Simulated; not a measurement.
# O6F2K6C2, revPBE: a self-consistent calculation at fixed positions

Program: an electronic-structure code (development build), plane waves with its own PAW datasets. The cell is strained, with displaced atoms. It was generated, and needn't be a real material.

## Input

Lengths are in Å, energies in eV and positions fractional. Keys for the starting density, mixing and convergence are left out.

```yaml
crystal:
  lattice:
    - [3.781427, 2.26725, 5.5909]
    - [-3.737315, 2.220135, 5.579421]
    - [-0.018747, -4.315292, 5.517714]
  atoms:
    - { symbol: O, position: [0.926855, 0.748252, 0.579265] }
    - { symbol: O, position: [0.581808, 0.919871, 0.749916] }
    - { symbol: O, position: [0.746083, 0.580054, 0.923855] }
    - { symbol: O, position: [0.069286, 0.244297, 0.428571] }
    - { symbol: O, position: [0.422086, 0.082766, 0.252687] }
    - { symbol: O, position: [0.24941, 0.42631, 0.073267] }
    - { symbol: F, position: [0.00069, 0.999357, 0.998463] }
    - { symbol: F, position: [0.503821, 0.494794, 0.500022] }
    - { symbol: K, position: [0.316133, 0.754156, 0.186798] }
    - { symbol: K, position: [0.182353, 0.315917, 0.752624] }
    - { symbol: K, position: [0.74526, 0.179241, 0.318213] }
    - { symbol: K, position: [0.681754, 0.244802, 0.820934] }
    - { symbol: K, position: [0.821565, 0.683206, 0.245392] }
    - { symbol: K, position: [0.250271, 0.820349, 0.679974] }
    - { symbol: C, position: [0.74576, 0.755162, 0.742756] }
    - { symbol: C, position: [0.248846, 0.245058, 0.254384] }
kpoints:
  mp_grid: { grid: [3, 3, 3], shift: [0.5, 0.5, 0.0] }
magnetization:
  spin_polarized: false
scf:
  occupations: { method: fermi_dirac }
  lower_state_search: "off"
hamiltonian:
  pseudopotentials: { kind: paw }
  xc: revpbe
basis:
  ecutwfc: 420
```

## Result

- Free energy: -14792.2279 eV per cell, -924.5142 eV per atom (its zero depends on the PAW datasets)
- Energy extrapolated to zero smearing: -14792.2279 eV per cell
- Valence electrons: 112
- k-points at the start of the run: 14
- Spin: not polarised

Electrons near each atom are the smooth valence density's integral over a sphere (radii in Å: O 0.95, F 0.96, K 1.40, C 1.06). The spheres may overlap, only waves up to 11 Å⁻¹ are summed, and the values aren't ionic charges.

| Atom | Electrons |
|---|---|
| O 1 | 5.91 |
| O 2 | 6.03 |
| O 3 | 5.88 |
| O 4 | 5.86 |
| O 5 | 5.98 |
| O 6 | 5.84 |
| F 7 | 6.72 |
| F 8 | 6.71 |
| K 9 | 7.86 |
| K 10 | 7.85 |
| K 11 | 7.86 |
| K 12 | 7.86 |
| K 13 | 7.86 |
| K 14 | 7.86 |
| C 15 | 5.91 |
| C 16 | 5.60 |

Long-wave Fourier components of the smooth valence density, as the integral over the cell of the density times exp(-iG·r), in electrons:

| h k l | d, Å | Re | Im |
|---|---|---|---|
| 1 0 0 | 6.130 | 0.13 | 0.28 |
| 0 1 0 | 6.063 | 0.90 | -0.08 |
| 0 0 1 | 6.061 | -0.12 | 0.24 |
| 1 1 1 | 5.562 | -0.28 | -0.01 |
| 1 1 0 | 5.208 | -2.46 | 0.50 |
| 0 1 1 | 5.124 | -3.06 | 0.22 |
| 1 0 1 | 5.102 | -2.66 | 0.28 |
| 1 0 -1 | 3.800 | 6.76 | -0.05 |
| 1 -1 0 | 3.759 | 6.87 | -0.50 |
| 0 1 -1 | 3.759 | 6.25 | 0.22 |
| 2 1 1 | 3.540 | 26.1 | 0.86 |
| 1 2 1 | 3.521 | 27.1 | 0.17 |
| 1 1 2 | 3.487 | 26.3 | 0.11 |
| 1 1 -1 | 3.230 | -0.59 | 0.66 |

This state isn't known to be the ground state.
